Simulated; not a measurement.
# N2SbTh2, a composed functional: a self-consistent calculation at fixed positions

Program: an electronic-structure code (development build), plane waves with its own PAW datasets. The cell is strained, with displaced atoms. It was generated, and needn't be a real material.

## Input

Lengths are in Å, energies in eV and positions fractional. Keys for the starting density, mixing and convergence are left out.

```yaml
crystal:
  lattice:
    - [0.007327, 4.003852, 0.003783]
    - [4.064119, 0.007327, -0.023104]
    - [2.074439, 1.99925, -6.850295]
  atoms:
    - { symbol: "N", position: [0.264112, 0.729154, 0.529208] }
    - { symbol: "N", position: [0.742655, 0.155114, 0.520869] }
    - { symbol: Sb, position: [0.020394, 0.066032, 0.00243] }
    - { symbol: Th, position: [0.338611, 0.333801, 0.329962] }
    - { symbol: Th, position: [0.642946, 0.635044, 0.707574] }
kpoints:
  mp_grid: { grid: [3, 3, 2], shift: [0, 0, 0] }
magnetization:
  spin_polarized: false
scf:
  occupations: { method: fermi_dirac, width: 0.0559 }
hamiltonian:
  pseudopotentials: { kind: paw }
  xc:
    exchange: pbe
    correlation: pbe
    exx: [{ coeff: 0.254, omega: 0.615 }, { coeff: 0.112 }]
basis:
  ecutwfc: 420
```

## Result

The hybrid ran on the mesh above. Its free energy and density were then corrected to a 5×5×3 mesh, by adding the change that a PBE run showed between the two meshes.

- Free energy: -33731.3623 eV per cell, -6746.2725 eV per atom (its zero depends on the PAW datasets)
- Valence electrons: 49
- k-points at the start of the run: 10
- Spin: not polarised

Electrons near each atom are the smooth valence density's integral over a sphere (radii in Å: N 1.02, Sb 1.40, Th 1.40). The spheres may overlap, only waves up to 11 Å⁻¹ are summed, and the values aren't ionic charges.

| Atom | Electrons |
|---|---|
| N 1 | 4.95 |
| N 2 | 4.99 |
| Sb 3 | 13.13 |
| Th 4 | 8.52 |
| Th 5 | 8.74 |

Long-wave Fourier components of the smooth valence density, as its integral over the cell times exp(-iG·r), in electrons:

| h k l | d, Å | Re | Im |
|---|---|---|---|
| 0 0 1 | 6.840 | -3.13 | 2.17 |
| 0 1 1 | 3.908 | 1.46 | -4.89 |
| 0 1 0 | 3.884 | 4.88 | -4.30 |
| 1 0 0 | 3.845 | 3.47 | -1.71 |
| 1 0 1 | 3.841 | 5.19 | -1.35 |
| 0 0 2 | 3.420 | 10.5 | -1.13 |
| 0 1 2 | 3.051 | 17.9 | -4.89 |
| 0 1 -1 | 3.017 | 14.3 | -2.54 |
| 1 0 -1 | 3.012 | 16.6 | 0.37 |
| 1 0 2 | 3.006 | 15.4 | -2.49 |
| 1 1 1 | 2.857 | 7.77 | -5.44 |
| 1 -1 0 | 2.847 | 8.79 | 4.67 |
| 1 1 2 | 2.643 | 10.1 | -3.86 |
| 1 -1 -1 | 2.637 | 11.3 | 0.71 |

This state isn't known to be the ground state.
